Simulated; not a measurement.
# Nb2P4, PBE: a self-consistent calculation at fixed positions

Program: an electronic-structure code (development build), plane waves with its own PAW datasets. The cell is a known structure type with other elements put in, then strained and with its atoms displaced. It was generated, and needn't be a real material.

## Input

Lengths are in Å, energies in eV and positions fractional. Keys for the starting density, mixing and convergence are left out.

```yaml
crystal:
  lattice:
    - [-0.023836, 3.109093, 0.026697]
    - [4.3331, -1.587292, -0.042281]
    - [-0.684403, 1.505543, -6.461206]
  atoms:
    - { symbol: Nb, position: [0.841978, 0.391569, 0.700147] }
    - { symbol: Nb, position: [0.138498, 0.61721, 0.303195] }
    - { symbol: P, position: [0.174849, 0.260625, 0.968806] }
    - { symbol: P, position: [0.865698, 0.739629, 0.025556] }
    - { symbol: P, position: [0.586209, 0.807873, 0.60312] }
    - { symbol: P, position: [0.387267, 0.190055, 0.393083] }
kpoints:
  mp_grid: { grid: [6, 4, 3], shift: [0.0, 0.0, 0.5] }
magnetization:
  spin_polarized: false
scf:
  occupations: { method: fermi_dirac }
  lower_state_search: "off"
hamiltonian:
  pseudopotentials: { kind: paw }
  xc: pbe
basis:
  ecutwfc: 420
```

## Result

- Free energy: -12130.7880 eV per cell, -2021.7980 eV per atom (its zero depends on the PAW datasets)
- Energy extrapolated to zero smearing: -12130.7732 eV per cell
- Valence electrons: 46
- k-points at the start of the run: 38
- Spin: not polarised

Electrons near each atom are the smooth valence density's integral over a sphere (radii in Å: Nb 1.40, P 1.39). The spheres may overlap, only waves up to 11 Å⁻¹ are summed, and the values aren't ionic charges.

| Atom | Electrons |
|---|---|
| Nb 1 | 11.91 |
| Nb 2 | 11.88 |
| P 3 | 4.93 |
| P 4 | 4.93 |
| P 5 | 4.95 |
| P 6 | 4.92 |

Long-wave Fourier components of the smooth valence density, as its integral over the cell times exp(-iG·r), in electrons:

| h k l | d, Å | Re | Im |
|---|---|---|---|
| 0 0 1 | 6.478 | -5.53 | 0.14 |
| 0 1 0 | 4.301 | -12.3 | 0.40 |
| 0 1 -1 | 3.754 | -6.10 | 0.12 |
| 0 1 1 | 3.433 | 10.1 | -0.59 |
| 0 0 2 | 3.239 | -6.97 | 0.41 |
| 1 -1 1 | 2.877 | 6.28 | 0.06 |
| 1 0 0 | 2.867 | 6.87 | 0.03 |
| 1 -1 0 | 2.856 | -9.30 | -1.38 |
| 1 0 1 | 2.808 | -9.02 | -0.76 |
| 0 1 -2 | 2.717 | 8.57 | 0.02 |
| 0 1 2 | 2.475 | 4.96 | -0.03 |
| 1 0 -1 | 2.468 | 8.98 | 0.49 |
| 1 -1 2 | 2.450 | 9.83 | 0.58 |
| 1 -1 -1 | 2.411 | 3.39 | -0.10 |

This state isn't known to be the ground state.
